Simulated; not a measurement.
# Sn2S2Ni3, a composed functional: a self-consistent calculation at fixed positions

Program: an electronic-structure code (development build), plane waves with its own PAW datasets. The cell is a slab in vacuum. It was generated, and needn't be a real material.

## Input

Lengths are in Å, energies in eV and positions fractional. Keys for the starting density, mixing and convergence are left out.

```yaml
crystal:
  lattice:
    - [5.511446, 0.0, 0.0]
    - [2.691241, -4.803816, 0.0]
    - [0.0, 0.0, 20.53552678]
  atoms:
    - { symbol: Sn, position: [0.640766, 0.619841, 0.47801289] }
    - { symbol: S, position: [0.257998, 0.247892, 0.41391682] }
    - { symbol: S, position: [0.013563, 0.01236, 0.54181527] }
    - { symbol: Ni, position: [0.114266, 0.647164, 0.47754921] }
    - { symbol: Ni, position: [0.779743, 0.796211, 0.58499841] }
    - { symbol: Ni, position: [0.633174, 0.11678, 0.47893296] }
    - { symbol: Sn, position: [0.285896, 0.300795, 0.58608318] }
kpoints:
  mp_grid: { grid: [4, 4, 1], shift: [0.0, 0.5, 0.0] }
magnetization:
  spin_polarized: false
scf:
  occupations: { method: fermi_dirac }
  lower_state_search: "off"
hamiltonian:
  pseudopotentials: { kind: paw }
  xc:
    exchange: { pbe: { weight: 1.0, kappa: 1.027, mu: 0.16 } }
    correlation: pbesol
efield:
  axis: 3
  dipole_correction: true
basis:
  ecutwfc: 420
```

## Result

- Free energy: -31220.4651 eV per cell, -4460.0664 eV per atom (its zero depends on the PAW datasets)
- Energy extrapolated to zero smearing: -31220.3333 eV per cell
- Valence electrons: 94
- k-points at the start of the run: 8
- Spin: not polarised

Electrons near each atom are the smooth valence density's integral over a sphere (radii in Å: Sn 1.40, S 1.32, Ni 1.38). The spheres may overlap, only waves up to 11 Å⁻¹ are summed, and the values aren't ionic charges.

| Atom | Electrons |
|---|---|
| Sn 1 | 12.12 |
| S 2 | 5.14 |
| S 3 | 5.35 |
| Ni 4 | 17.64 |
| Ni 5 | 17.42 |
| Ni 6 | 17.68 |
| Sn 7 | 12.08 |

Long-wave Fourier components of the smooth valence density, as its integral over the cell times exp(-iG·r), in electrons:

| h k l | d, Å | Re | Im |
|---|---|---|---|
| 0 0 1 | 20.535 | -87.0 | 7.88 |
| 0 0 2 | 10.268 | 68.4 | -11.8 |
| 0 0 3 | 6.845 | -44.4 | 9.31 |
| 0 0 4 | 5.134 | 22.0 | -0.56 |
| 1 0 0 | 4.808 | -0.91 | 10.1 |
| 0 1 0 | 4.804 | -0.14 | 9.70 |
| 1 1 0 | 4.753 | -23.1 | 33.4 |
| 1 0 1 | 4.682 | -2.35 | -7.80 |
| 1 0 -1 | 4.682 | 4.47 | -12.1 |
| 0 1 1 | 4.678 | -2.84 | -7.06 |
| 0 1 -1 | 4.678 | 3.59 | -12.1 |
| 1 1 1 | 4.630 | 15.8 | -39.9 |
| 1 1 -1 | 4.630 | 22.7 | -22.6 |
| 1 0 2 | 4.354 | 4.05 | 5.51 |

This state isn't known to be the ground state.
